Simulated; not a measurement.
# PbLi2Hg, r2SCAN: a self-consistent calculation at fixed positions

Program: an electronic-structure code (development build), plane waves with its own PAW datasets. The cell is a known structure type with other elements put in, then strained and with its atoms displaced. It was generated, and needn't be a real material.

## Input

Lengths are in Å, energies in eV and positions fractional. Keys for the starting density, mixing and convergence are left out.

```yaml
crystal:
  lattice:
    - [0.097106, 3.443665, 3.464309]
    - [3.439428, 0.031889, 3.529525]
    - [3.564514, 3.633967, -0.093196]
  atoms:
    - { symbol: Pb, position: [0.007351, 0.987314, 0.006693] }
    - { symbol: Li, position: [0.250394, 0.241138, 0.267057] }
    - { symbol: Li, position: [0.518074, 0.51017, 0.474458] }
    - { symbol: Hg, position: [0.738495, 0.732169, 0.756811] }
kpoints:
  mp_grid: { grid: [5, 5, 4], shift: [0.0, 0.5, 0.0] }
magnetization:
  spin_polarized: false
scf:
  occupations: { method: fermi_dirac }
  lower_state_search: "off"
hamiltonian:
  pseudopotentials: { kind: paw }
  xc: r2scan
basis:
  ecutwfc: 500
```

## Result

- Free energy: -26160.0321 eV per cell, -6540.0080 eV per atom (its zero depends on the PAW datasets)
- Energy extrapolated to zero smearing: -26160.0193 eV per cell
- Valence electrons: 40
- k-points at the start of the run: 51
- Spin: not polarised

Electrons near each atom are the smooth valence density's integral over a sphere (radii in Å: Pb 1.40, Li 1.40, Hg 1.40). The spheres may overlap, only waves up to 11 Å⁻¹ are summed, and the values aren't ionic charges.

| Atom | Electrons |
|---|---|
| Pb 1 | 12.11 |
| Li 2 | 2.49 |
| Li 3 | 2.45 |
| Hg 4 | 18.63 |

Long-wave Fourier components of the smooth valence density, as its integral over the cell times exp(-iG·r), in electrons:

| h k l | d, Å | Re | Im |
|---|---|---|---|
| 0 0 1 | 4.205 | 8.27 | 12.7 |
| 1 1 1 | 4.062 | 9.89 | -13.1 |
| 0 1 0 | 4.007 | 5.93 | 13.9 |
| 1 0 0 | 3.911 | 6.34 | 12.7 |
| 1 1 0 | 3.541 | -5.17 | -2.73 |
| 1 0 1 | 3.515 | -5.38 | -0.87 |
| 0 1 1 | 3.448 | -5.30 | -0.37 |
| 0 1 -1 | 2.552 | 19.9 | 2.29 |
| 1 1 2 | 2.543 | 19.9 | 0.71 |
| 1 0 -1 | 2.478 | 19.4 | 0.90 |
| 1 2 1 | 2.463 | 19.0 | 2.86 |
| 2 1 1 | 2.441 | 18.9 | 1.55 |
| 1 -1 0 | 2.387 | 18.6 | -1.26 |
| 1 0 2 | 2.184 | 3.58 | -8.24 |

This state isn't known to be the ground state.
